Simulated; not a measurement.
# S8C4, revPBE: a self-consistent calculation at fixed positions

Program: an electronic-structure code (development build), plane waves with its own PAW datasets. The cell is a known structure type with other elements put in, then strained and with its atoms displaced. It was generated, and needn't be a real material.

## Input

Lengths are in Å, energies in eV and positions fractional. Keys for the starting density, mixing and convergence are left out.

```yaml
crystal:
  lattice:
    - [6.069163, -0.112667, -0.091206]
    - [-2.983897, 5.468235, -0.038884]
    - [-0.244733, -2.050796, 5.740175]
  atoms:
    - { symbol: S, position: [0.363832, 0.494293, 0.222515] }
    - { symbol: S, position: [0.643671, 0.502528, 0.768946] }
    - { symbol: C, position: [0.295603, 0.301881, 0.490086] }
    - { symbol: C, position: [0.691756, 0.695871, 0.497722] }
    - { symbol: S, position: [0.372291, 0.993173, 0.234783] }
    - { symbol: S, position: [0.647662, 0.021597, 0.772448] }
    - { symbol: S, position: [0.11898, 0.983588, 0.698784] }
    - { symbol: S, position: [0.871394, 0.009579, 0.286969] }
    - { symbol: S, position: [0.113963, 0.483672, 0.706983] }
    - { symbol: S, position: [0.877985, 0.507734, 0.292896] }
    - { symbol: C, position: [0.304419, 0.737275, 0.487432] }
    - { symbol: C, position: [0.685889, 0.24364, 0.504439] }
kpoints:
  mp_grid: { grid: [4, 4, 3], shift: [0.0, 0.0, 0.0] }
magnetization:
  spin_polarized: false
scf:
  occupations: { method: fermi_dirac }
  lower_state_search: "off"
hamiltonian:
  pseudopotentials: { kind: paw }
  xc: revpbe
basis:
  ecutwfc: 420
```

## Result

- Free energy: -8221.5049 eV per cell, -685.1254 eV per atom (its zero depends on the PAW datasets)
- Energy extrapolated to zero smearing: -8221.3667 eV per cell
- Valence electrons: 64
- k-points at the start of the run: 26
- Spin: not polarised

Electrons near each atom are the smooth valence density's integral over a sphere (radii in Å: S 1.32, C 1.06). The spheres may overlap, only waves up to 11 Å⁻¹ are summed, and the values aren't ionic charges.

| Atom | Electrons |
|---|---|
| S 1 | 5.18 |
| S 2 | 5.14 |
| C 3 | 3.30 |
| C 4 | 3.32 |
| S 5 | 5.10 |
| S 6 | 5.01 |
| S 7 | 4.99 |
| S 8 | 5.00 |
| S 9 | 5.08 |
| S 10 | 5.09 |
| C 11 | 3.32 |
| C 12 | 3.39 |

Long-wave Fourier components of the smooth valence density, as its integral over the cell times exp(-iG·r), in electrons:

| h k l | d, Å | Re | Im |
|---|---|---|---|
| 0 0 1 | 5.703 | -15.9 | -0.51 |
| 1 -1 0 | 5.266 | -0.30 | 0.35 |
| 1 0 0 | 5.140 | -2.87 | 0.70 |
| 0 1 0 | 5.066 | -2.07 | -0.56 |
| 0 1 -1 | 4.696 | 1.20 | 0.02 |
| 1 0 -1 | 4.333 | 1.42 | -0.51 |
| 1 -1 1 | 4.160 | 0.37 | 0.00 |
| 1 -1 -1 | 3.632 | -0.89 | 0.26 |
| 1 0 1 | 3.451 | -1.56 | 0.93 |
| 0 1 1 | 3.260 | 1.92 | -0.10 |
| 1 1 -1 | 3.034 | -0.43 | -0.23 |
| 2 -1 0 | 3.031 | 1.76 | -0.11 |
| 1 -2 1 | 3.022 | -1.67 | 0.24 |
| 1 -2 0 | 2.986 | -0.81 | -0.27 |

This state isn't known to be the ground state.
